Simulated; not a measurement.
# Ba5Cd2Sb4O2, PBEsol: a self-consistent calculation at fixed positions

Program: an electronic-structure code (development build), plane waves with its own PAW datasets. The cell is a known structure type with other elements put in, at an estimated volume, with no exact symmetry. It was generated, and needn't be a real material.

## Input

Lengths are in Å, energies in eV and positions fractional. Keys for the starting density, mixing and convergence are left out.

```yaml
crystal:
  lattice:
    - [0.05385598, 4.61296714, 0.01801124]
    - [8.22114207, -2.2122398, 0.03999525]
    - [-0.35441634, 2.26975945, -8.62028582]
  atoms:
    - { symbol: Ba, position: [0.045543, 0.343708, 0.295019] }
    - { symbol: Ba, position: [0.950432, 0.655808, 0.7144] }
    - { symbol: Ba, position: [0.292982, 0.95292, 0.354031] }
    - { symbol: Ba, position: [0.711774, 0.04446, 0.652338] }
    - { symbol: Ba, position: [0.998456, 0.002732, 0.009233] }
    - { symbol: Cd, position: [0.259266, 0.396738, 0.874287] }
    - { symbol: Cd, position: [0.718969, 0.591182, 0.121] }
    - { symbol: Sb, position: [0.375774, 0.723442, 0.987552] }
    - { symbol: Sb, position: [0.642357, 0.277708, 0.013082] }
    - { symbol: Sb, position: [0.417349, 0.358526, 0.572807] }
    - { symbol: Sb, position: [0.588214, 0.633081, 0.440015] }
    - { symbol: O, position: [0.123145, 0.946603, 0.687383] }
    - { symbol: O, position: [0.882675, 0.052388, 0.296874] }
kpoints:
  mp_grid: { grid: [4, 3, 2], shift: [0.0, 0.0, 0.5] }
magnetization:
  spin_polarized: false
scf:
  occupations: { method: fermi_dirac }
  lower_state_search: "off"
hamiltonian:
  pseudopotentials: { kind: paw }
  xc: pbesol
basis:
  ecutwfc: 420
```

## Result

- Free energy: -72446.1997 eV per cell, -5572.7846 eV per atom (its zero depends on the PAW datasets)
- Energy extrapolated to zero smearing: -72446.1752 eV per cell
- Valence electrons: 162
- k-points at the start of the run: 12
- Spin: not polarised

Electrons near each atom are the smooth valence density's integral over a sphere (radii in Å: Ba 1.40, Cd 1.40, Sb 1.40, O 0.95). The spheres may overlap, only waves up to 11 Å⁻¹ are summed, and the values aren't ionic charges.

| Atom | Electrons |
|---|---|
| Ba 1 | 7.51 |
| Ba 2 | 7.51 |
| Ba 3 | 7.46 |
| Ba 4 | 7.48 |
| Ba 5 | 7.52 |
| Cd 6 | 18.95 |
| Cd 7 | 18.93 |
| Sb 8 | 13.34 |
| Sb 9 | 13.37 |
| Sb 10 | 13.38 |
| Sb 11 | 13.35 |
| O 12 | 5.63 |
| O 13 | 5.64 |

Long-wave Fourier components of the smooth valence density, as its integral over the cell times exp(-iG·r), in electrons:

| h k l | d, Å | Re | Im |
|---|---|---|---|
| 0 0 1 | 8.627 | 19.5 | 1.02 |
| 0 1 0 | 8.236 | -27.2 | -1.60 |
| 0 1 -1 | 6.112 | -20.7 | 0.08 |
| 0 1 1 | 5.814 | -4.14 | -1.21 |
| 1 0 0 | 4.347 | -17.3 | 1.04 |
| 0 0 2 | 4.313 | 22.5 | -2.09 |
| 1 0 1 | 4.303 | 25.0 | 1.36 |
| 1 -1 1 | 4.284 | -13.3 | 2.22 |
| 1 -1 0 | 4.271 | 30.6 | 0.60 |
| 0 2 0 | 4.118 | 5.06 | 0.78 |
| 0 1 -2 | 3.902 | -19.7 | 1.66 |
| 0 2 -1 | 3.791 | 9.79 | 2.26 |
| 0 1 2 | 3.745 | -8.13 | 0.78 |
| 0 2 1 | 3.646 | -31.8 | -2.18 |

This state isn't known to be the ground state.
